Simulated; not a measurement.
# Bi2SmIO4, PBE with on-site exact exchange: a self-consistent calculation at fixed positions

Program: an electronic-structure code (development build), plane waves with its own PAW datasets. The cell is a known structure type with other elements put in, at an estimated volume. It was generated, and needn't be a real material.

## Input

Lengths are in Å, energies in eV and positions fractional. Keys for the starting density, mixing and convergence are left out.

```yaml
crystal:
  lattice:
    - [3.88476357, 0.0, 0.0]
    - [0.0, 3.88476357, 0.0]
    - [0.0, 0.0, 9.52029798]
  atoms:
    - { symbol: Bi, position: [0.5, 0.5, 0.7414], spin: 0.0 }
    - { symbol: Bi, position: [0.5, 0.5, 0.2586], spin: 0.0 }
    - { symbol: Sm, position: [0.0, 0.0, 0.0], spin: 5.0 }
    - { symbol: I, position: [0.0, 0.0, 0.5], spin: 0.0 }
    - { symbol: O, position: [0.5, 0.0, 0.858], spin: 0.0 }
    - { symbol: O, position: [0.0, 0.5, 0.858], spin: 0.0 }
    - { symbol: O, position: [0.5, 0.0, 0.142], spin: 0.0 }
    - { symbol: O, position: [0.0, 0.5, 0.142], spin: 0.0 }
kpoints:
  mp_grid: { grid: [5, 5, 2], shift: [0.0, 0.0, 0.5] }
magnetization:
  spin_polarized: true
scf:
  occupations: { method: cold, width: 0.0398 }
hamiltonian:
  pseudopotentials: { kind: paw }
  xc: pbe
  hubbard:
    projectors: all-electron-ortho-atomic
    sites: [{ species: Sm, l: f, exx: { coeff: 0.24 } }]
basis:
  ecutwfc: 420
```

## Result

- Free energy: -42815.7649 eV per cell, -5351.9706 eV per atom (its zero depends on the PAW datasets)
- Energy extrapolated to zero smearing: -42815.7649 eV per cell
- Valence electrons: 87
- k-points at the start of the run: 25 (the crystal's symmetry wasn't imposed)
- Spin: collinear
- Total spin moment of the cell: about 5.0 μB

Electrons near each atom are the smooth valence density's integral over a sphere (radii in Å: Bi 1.40, Sm 1.40, I 1.40, O 0.95). The spheres may overlap, only waves up to 11 Å⁻¹ are summed, and the values aren't ionic charges. The spin moments are the program's own, from other spheres that don't overlap.

| Atom | Electrons | Spin moment, μB |
|---|---|---|
| Bi 1 | 12.74 | 0.00 |
| Bi 2 | 12.74 | 0.00 |
| Sm 3 | 13.76 | 4.86 |
| I 4 | 15.14 | 0.00 |
| O 5 | 5.72 | -0.01 |
| O 6 | 5.72 | -0.01 |
| O 7 | 5.72 | -0.01 |
| O 8 | 5.72 | -0.01 |

Eigenvalues of the Hubbard occupation matrices (spin up; spin down):

- Sm 3 4f: 0.01 0.03 1.00 1.00 1.00 1.00 1.00; 0.01 0.01 0.01 0.01 0.01 0.01 0.03

Long-wave Fourier components of the smooth valence density, as its integral over the cell times exp(-iG·r), in electrons:

| h k l | d, Å | Re | Im |
|---|---|---|---|
| 0 0 1 | 9.520 | 12.0 | 0.00 |
| 0 0 2 | 4.760 | -1.12 | 0.00 |
| 0 1 0 | 3.885 | 3.40 | 0.00 |
| 1 0 0 | 3.885 | 3.40 | 0.00 |
| 0 1 1 | 3.597 | -0.42 | 0.00 |
| 0 1 -1 | 3.597 | -0.41 | 0.00 |
| 1 0 1 | 3.597 | -0.41 | 0.00 |
| 1 0 -1 | 3.597 | -0.41 | 0.00 |
| 0 0 3 | 3.173 | -15.6 | 0.00 |
| 0 1 2 | 3.010 | 34.5 | 0.00 |
| 0 1 -2 | 3.010 | 34.5 | 0.00 |
| 1 0 2 | 3.010 | 34.5 | 0.00 |
| 1 0 -2 | 3.010 | 34.5 | 0.00 |
| 1 1 0 | 2.747 | 14.3 | 0.00 |

This state isn't known to be the ground state. An open f shell has many self-consistent states, and a run often ends in a higher one.
